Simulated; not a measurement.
# P4In4, PBE: a self-consistent calculation at fixed positions

Program: an electronic-structure code (development build), plane waves with its own PAW datasets. The cell is disordered. It was generated, and needn't be a real material.

## Input

Lengths are in Å, energies in eV and positions fractional. Keys for the starting density, mixing and convergence are left out.

```yaml
crystal:
  lattice:
    - [4.800298, 0.043286, -0.077479]
    - [0.706793, 6.546103, -0.932555]
    - [-0.149111, 0.516504, 6.046083]
  atoms:
    - { symbol: P, position: [0.66953, 0.543057, 0.217973] }
    - { symbol: P, position: [0.642693, 0.454905, 0.676435] }
    - { symbol: P, position: [0.201478, 0.556408, 0.925271] }
    - { symbol: P, position: [0.132821, 0.453381, 0.493455] }
    - { symbol: In, position: [0.600172, 0.852005, 0.898892] }
    - { symbol: In, position: [0.110361, 0.841623, 0.299541] }
    - { symbol: In, position: [0.562997, 0.144048, 0.332332] }
    - { symbol: In, position: [0.050408, 0.14899, 0.856871] }
kpoints:
  mp_grid: { grid: [4, 3, 3], shift: [0.0, 0.0, 0.0] }
magnetization:
  spin_polarized: false
scf:
  occupations: { method: fermi_dirac }
  lower_state_search: "off"
hamiltonian:
  pseudopotentials: { kind: paw }
  xc: pbe
basis:
  ecutwfc: 420
```

## Result

- Free energy: -25411.0998 eV per cell, -3176.3875 eV per atom (its zero depends on the PAW datasets)
- Energy extrapolated to zero smearing: -25411.0278 eV per cell
- Valence electrons: 72
- k-points at the start of the run: 19
- Spin: not polarised

Electrons near each atom are the smooth valence density's integral over a sphere (radii in Å: P 1.39, In 1.40). The spheres may overlap, only waves up to 11 Å⁻¹ are summed, and the values aren't ionic charges.

| Atom | Electrons |
|---|---|
| P 1 | 4.12 |
| P 2 | 4.23 |
| P 3 | 4.18 |
| P 4 | 4.20 |
| In 5 | 11.38 |
| In 6 | 11.35 |
| In 7 | 11.37 |
| In 8 | 11.34 |

Long-wave Fourier components of the smooth valence density, as its integral over the cell times exp(-iG·r), in electrons:

| h k l | d, Å | Re | Im |
|---|---|---|---|
| 0 1 0 | 6.594 | 11.3 | 0.74 |
| 0 0 1 | 6.056 | 5.58 | -3.68 |
| 1 0 0 | 4.765 | -0.58 | 0.12 |
| 0 1 -1 | 4.586 | 1.12 | 8.51 |
| 0 1 1 | 4.345 | 8.39 | 1.83 |
| 1 1 0 | 4.093 | 1.12 | 0.05 |
| 1 0 -1 | 3.807 | 2.82 | -1.25 |
| 1 0 1 | 3.686 | -1.08 | 4.81 |
| 1 -1 0 | 3.667 | -1.54 | 1.01 |
| 1 1 -1 | 3.494 | -20.2 | -3.67 |
| 1 1 1 | 3.297 | 9.99 | -17.3 |
| 0 2 0 | 3.297 | -3.16 | -0.59 |
| 1 -1 1 | 3.143 | -12.0 | 24.0 |
| 1 -1 -1 | 3.130 | 26.3 | 2.91 |

This state isn't known to be the ground state.
